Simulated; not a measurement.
# Cu2Sc2O4, r2SCAN +U: a self-consistent calculation at fixed positions

Program: an electronic-structure code (development build), plane waves with its own PAW datasets. The cell matches entry 4000161 of the Crystallography Open Database, at 0.982 times its volume per atom.

## Input

Lengths are in Å, energies in eV and positions fractional. Keys for the starting density, mixing and convergence are left out.

```yaml
crystal:
  lattice:
    - [3.19789744, 0.0, 0.0]
    - [-1.59894872, 2.76945691, 0.0]
    - [0.0, 0.0, 11.33621992]
  atoms:
    - { symbol: Cu, position: [0.3333, 0.6667, 0.25] }
    - { symbol: Cu, position: [0.6666, 0.3333, 0.75] }
    - { symbol: Sc, position: [0.0, 0.0, 0.0] }
    - { symbol: Sc, position: [0.0, 0.0, 0.5] }
    - { symbol: O, position: [0.3333, 0.6667, 0.0895] }
    - { symbol: O, position: [0.6666, 0.3333, 0.5895] }
    - { symbol: O, position: [0.3333, 0.6667, 0.4105] }
    - { symbol: O, position: [0.6667, 0.3334, 0.9105] }
kpoints:
  mp_grid: { grid: [6, 6, 2], shift: [0.0, 0.0, 0.0] }
magnetization:
  spin_polarized: false
scf:
  occupations: { method: gaussian, width: 0.0423 }
hamiltonian:
  pseudopotentials: { kind: paw }
  xc: r2scan
  hubbard:
    projectors: all-electron-ortho-atomic
    sites: [{ species: Cu, l: d, u_eff: 6.25 }]
basis:
  ecutwfc: 500
```

## Result

- Free energy: -19826.7476 eV per cell, -2478.3435 eV per atom (its zero depends on the PAW datasets)
- Energy extrapolated to zero smearing: -19826.7476 eV per cell
- Valence electrons: 84
- k-points at the start of the run: 40
- Spin: not polarised

Electrons near each atom are the smooth valence density's integral over a sphere (radii in Å: Cu 1.40, Sc 1.40, O 0.95). The spheres may overlap, only waves up to 11 Å⁻¹ are summed, and the values aren't ionic charges.

| Atom | Electrons |
|---|---|
| Cu 1 | 19.12 |
| Cu 2 | 19.12 |
| Sc 3 | 10.00 |
| Sc 4 | 10.00 |
| O 5 | 5.83 |
| O 6 | 5.83 |
| O 7 | 5.83 |
| O 8 | 5.83 |

Eigenvalues of the Hubbard occupation matrices (for one spin):

- Cu 1 3d: 0.89 1.00 1.00 1.00 1.00
- Cu 2 3d: 0.89 1.00 1.00 1.00 1.00

Long-wave Fourier components of the smooth valence density, as its integral over the cell times exp(-iG·r), in electrons:

| h k l | d, Å | Re | Im |
|---|---|---|---|
| 0 0 2 | 5.668 | -7.17 | 0.00 |
| 0 0 4 | 2.834 | 29.6 | 0.00 |
| 1 0 0 | 2.769 | -11.0 | -0.01 |
| 1 -1 0 | 2.769 | -11.0 | -0.01 |
| 0 1 0 | 2.769 | -11.0 | 0.00 |
| 1 0 1 | 2.690 | -31.7 | -0.01 |
| 1 0 -1 | 2.690 | 31.7 | 0.01 |
| 1 -1 1 | 2.690 | 31.7 | 0.01 |
| 1 -1 -1 | 2.690 | -31.7 | -0.01 |
| 0 1 1 | 2.690 | 31.7 | 0.00 |
| 0 1 -1 | 2.690 | -31.7 | 0.00 |
| 1 0 2 | 2.488 | 20.4 | 0.01 |
| 1 0 -2 | 2.488 | 20.4 | 0.00 |
| 1 -1 2 | 2.488 | 20.4 | 0.00 |

This state isn't known to be the ground state.
